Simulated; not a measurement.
# Ag4O4Rb4, a composed functional: a self-consistent calculation at fixed positions

Program: an electronic-structure code (development build), plane waves with its own PAW datasets. The cell matches entry 1509490 of the Crystallography Open Database, at 0.989 times its volume per atom.

## Input

Lengths are in Å, energies in eV and positions fractional. Keys for the starting density, mixing and convergence are left out.

```yaml
crystal:
  lattice:
    - [0.0, 0.0, 5.648556]
    - [4.993543, -4.993543, 2.824278]
    - [4.993543, 4.993543, -2.824278]
  atoms:
    - { symbol: Ag, position: [0.1457, 0.0, 0.2914] }
    - { symbol: Ag, position: [0.1457, 0.7086, 0.0] }
    - { symbol: Ag, position: [0.8543, 0.0, 0.7086] }
    - { symbol: Ag, position: [0.8543, 0.2914, 0.0] }
    - { symbol: O, position: [0.0, 0.2893, 0.2893] }
    - { symbol: O, position: [0.2893, 0.7107, 0.2893] }
    - { symbol: O, position: [0.0, 0.7107, 0.7107] }
    - { symbol: O, position: [0.7107, 0.2893, 0.7107] }
    - { symbol: Rb, position: [0.1837, 0.3163, 0.6837] }
    - { symbol: Rb, position: [0.5, 0.3163, 0.3163] }
    - { symbol: Rb, position: [0.8163, 0.6837, 0.3163] }
    - { symbol: Rb, position: [0.5, 0.6837, 0.6837] }
kpoints:
  mp_grid: { grid: [4, 3, 3], shift: [0.0, 0.0, 0.0] }
magnetization:
  spin_polarized: false
scf:
  occupations: { method: gaussian, width: 0.0114 }
  lower_state_search: "off"
hamiltonian:
  pseudopotentials: { kind: paw }
  xc: { exchange: rpbe, correlation: pbe }
basis:
  ecutwfc: 420
```

## Result

- Free energy: -45766.4046 eV per cell, -3813.8671 eV per atom (its zero depends on the PAW datasets)
- Energy extrapolated to zero smearing: -45766.4046 eV per cell
- Valence electrons: 136
- k-points at the start of the run: 14
- Spin: not polarised

Electrons near each atom are the smooth valence density's integral over a sphere (radii in Å: Ag 1.40, O 0.95, Rb 1.40). The spheres may overlap, only waves up to 11 Å⁻¹ are summed, and the values aren't ionic charges.

| Atom | Electrons |
|---|---|
| Ag 1 | 18.24 |
| Ag 2 | 18.24 |
| Ag 3 | 18.24 |
| Ag 4 | 18.24 |
| O 5 | 5.62 |
| O 6 | 5.62 |
| O 7 | 5.62 |
| O 8 | 5.62 |
| Rb 9 | 7.52 |
| Rb 10 | 7.52 |
| Rb 11 | 7.52 |
| Rb 12 | 7.52 |

Long-wave Fourier components of the smooth valence density, as the integral over the cell of the density times exp(-iG·r), in electrons:

| h k l | d, Å | Re | Im |
|---|---|---|---|
| 0 0 1 | 7.062 | 7.94 | 0.00 |
| 0 1 0 | 7.062 | 7.94 | 0.00 |
| 0 1 1 | 4.994 | -11.1 | 0.00 |
| 0 1 -1 | 4.994 | -11.1 | 0.00 |
| 1 0 0 | 4.917 | 40.1 | 0.00 |
| 1 0 -1 | 4.917 | 40.1 | 0.00 |
| 1 1 0 | 4.917 | 40.1 | 0.00 |
| 1 1 -1 | 4.917 | 40.1 | 0.00 |
| 0 0 2 | 3.531 | -27.4 | 0.00 |
| 0 2 0 | 3.531 | -27.4 | 0.00 |
| 1 0 1 | 3.503 | -9.05 | 0.00 |
| 1 0 -2 | 3.503 | -9.05 | 0.00 |
| 1 1 1 | 3.503 | -9.05 | 0.00 |
| 1 1 -2 | 3.503 | -9.05 | 0.00 |

This state isn't known to be the ground state.
